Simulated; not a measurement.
# O6V2In2, PBEsol +U: a self-consistent calculation at fixed positions

Program: an electronic-structure code (development build), plane waves with its own PAW datasets. The cell is a known structure type with other elements put in, at an estimated volume. It was generated, and needn't be a real material.

## Input

Lengths are in Å, energies in eV and positions fractional. Keys for the starting density, mixing and convergence are left out.

```yaml
crystal:
  lattice:
    - [1.628516, 2.820669, 0.0]
    - [-1.628516, 2.820669, 0.0]
    - [0.0, 0.0, 11.846348]
  atoms:
    - { symbol: O, position: [0.3333, 0.3334, 0.0861] }
    - { symbol: O, position: [0.6666, 0.6667, 0.5861] }
    - { symbol: O, position: [0.3333, 0.3334, 0.4139] }
    - { symbol: O, position: [0.6667, 0.6667, 0.9139] }
    - { symbol: O, position: [0.0, 0.0, 0.25] }
    - { symbol: O, position: [0.0, 0.0, 0.75] }
    - { symbol: V, position: [0.3333, 0.3334, 0.25], spin: 2.0 }
    - { symbol: V, position: [0.6666, 0.6667, 0.75], spin: 2.0 }
    - { symbol: In, position: [0.0, 0.0, 0.0] }
    - { symbol: In, position: [0.0, 0.0, 0.5] }
kpoints:
  mp_grid: { grid: [6, 6, 2], shift: [0.0, 0.0, 0.5] }
magnetization:
  spin_polarized: true
scf:
  occupations: { method: cold, width: 0.1391 }
hamiltonian:
  pseudopotentials: { kind: paw }
  xc: pbesol
  hubbard:
    projectors: atomic
    sites: [{ species: V, l: d, u: 3.15, j: 0.55 }]
    double_counting: amf
basis:
  ecutwfc: 420
```

## Result

- Free energy: -20190.7651 eV per cell, -2019.0765 eV per atom (its zero depends on the PAW datasets)
- Energy extrapolated to zero smearing: -20190.7619 eV per cell
- Valence electrons: 88
- k-points at the start of the run: 36
- Spin: collinear
- Total spin moment of the cell: about 2.1 μB

Electrons near each atom are the smooth valence density's integral over a sphere (radii in Å: O 0.95, V 1.40, In 1.40). The spheres may overlap, only waves up to 11 Å⁻¹ are summed, and the values aren't ionic charges. The spin moments are the program's own, from other spheres that don't overlap.

| Atom | Electrons | Spin moment, μB |
|---|---|---|
| O 1 | 5.76 | 0.03 |
| O 2 | 5.76 | 0.03 |
| O 3 | 5.76 | 0.03 |
| O 4 | 5.76 | 0.03 |
| O 5 | 5.80 | 0.01 |
| O 6 | 5.80 | 0.01 |
| V 7 | 13.38 | 0.70 |
| V 8 | 13.38 | 0.70 |
| In 9 | 11.84 | 0.01 |
| In 10 | 11.84 | 0.01 |

Long-wave Fourier components of the smooth valence density, as the integral over the cell of the density times exp(-iG·r), in electrons:

| h k l | d, Å | Re | Im |
|---|---|---|---|
| 0 0 2 | 5.923 | -1.33 | 0.00 |
| 0 0 4 | 2.962 | 30.2 | 0.00 |
| 0 1 0 | 2.821 | 6.25 | 0.01 |
| 1 0 0 | 2.821 | 6.37 | 0.00 |
| 1 1 0 | 2.821 | 6.37 | 0.00 |
| 0 1 1 | 2.744 | -21.1 | 0.01 |
| 0 1 -1 | 2.744 | 21.1 | -0.01 |
| 1 0 1 | 2.744 | -20.9 | -0.01 |
| 1 0 -1 | 2.744 | 20.9 | 0.01 |
| 1 1 1 | 2.744 | 21.0 | 0.00 |
| 1 1 -1 | 2.744 | -21.0 | 0.00 |
| 0 1 2 | 2.547 | 8.61 | 0.00 |
| 0 1 -2 | 2.547 | 8.61 | 0.00 |
| 1 0 2 | 2.547 | 8.53 | 0.00 |

This state isn't known to be the ground state.
